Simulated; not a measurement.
# Mo2B2, LDA with spin-orbit coupling: a self-consistent calculation at fixed positions

Program: an electronic-structure code (development build), plane waves with its own PAW datasets. The cell is a known structure type with other elements put in, at an estimated volume. It was generated, and needn't be a real material.

## Input

Lengths are in Å, energies in eV and positions fractional. Keys for the starting density, mixing and convergence are left out.

```yaml
crystal:
  lattice:
    - [0.0, 4.89880022, 0.0]
    - [-1.41416239, 2.44940011, 2.75468496]
    - [1.41416239, 2.44940011, 2.75468496]
  atoms:
    - { symbol: Mo, position: [0.0, 0.0, 0.0], spin: 2, spin_axis: [0.35819, 0.6204, 0.69772] }
    - { symbol: Mo, position: [0.5, 0.5, 0.5], spin: 2, spin_axis: [0.35819, 0.6204, 0.69772] }
    - { symbol: B, position: [0.41665, 0.24995, 0.25005] }
    - { symbol: B, position: [0.91665, 0.74995, 0.75005] }
kpoints:
  mp_grid: { grid: [5, 7, 7], shift: [0.5, 0.0, 0.0] }
magnetization:
  noncollinear: true
  spin_orbit: true
scf:
  occupations: { method: fermi_dirac, width: 0.0227 }
hamiltonian:
  pseudopotentials: { kind: paw_fr }
  xc: lda
basis:
  ecutwfc: 420
```

## Result

- Free energy: -9986.4068 eV per cell, -2496.6017 eV per atom (its zero depends on the PAW datasets)
- Energy extrapolated to zero smearing: -9986.4038 eV per cell
- Valence electrons: 34
- k-points at the start of the run: 245
- Spin: spinor wavefunctions, with every site's spin moment under 0.01 μB

Electrons near each atom are the smooth valence density's integral over a sphere (radii in Å: Mo 1.40, B 1.15). The spheres may overlap, only waves up to 11 Å⁻¹ are summed, and the values aren't ionic charges.

| Atom | Electrons |
|---|---|
| Mo 1 | 13.65 |
| Mo 2 | 13.65 |
| B 3 | 3.58 |
| B 4 | 3.58 |

Long-wave Fourier components of the smooth valence density, as the integral over the cell of the density times exp(-iG·r), in electrons:

| h k l | d, Å | Re | Im |
|---|---|---|---|
| 0 1 1 | 2.755 | 11.5 | 0.00 |
| 1 0 1 | 2.449 | 11.2 | 1.75 |
| 1 1 0 | 2.449 | 11.2 | 1.75 |
| 2 1 1 | 2.449 | 11.2 | -1.75 |
| 1 0 -1 | 1.830 | 7.59 | -0.59 |
| 1 1 2 | 1.830 | 7.59 | -0.59 |
| 1 2 1 | 1.830 | 7.60 | -0.59 |
| 1 -1 0 | 1.830 | 7.59 | -0.59 |
| 2 0 0 | 1.830 | 7.60 | 0.59 |
| 2 2 2 | 1.830 | 7.61 | 0.59 |
| 0 1 -1 | 1.414 | 3.77 | 0.00 |
| 3 1 2 | 1.414 | 3.77 | 0.00 |
| 3 2 1 | 1.414 | 3.77 | 0.00 |
| 0 2 2 | 1.377 | 3.22 | 0.00 |

This state isn't known to be the ground state.
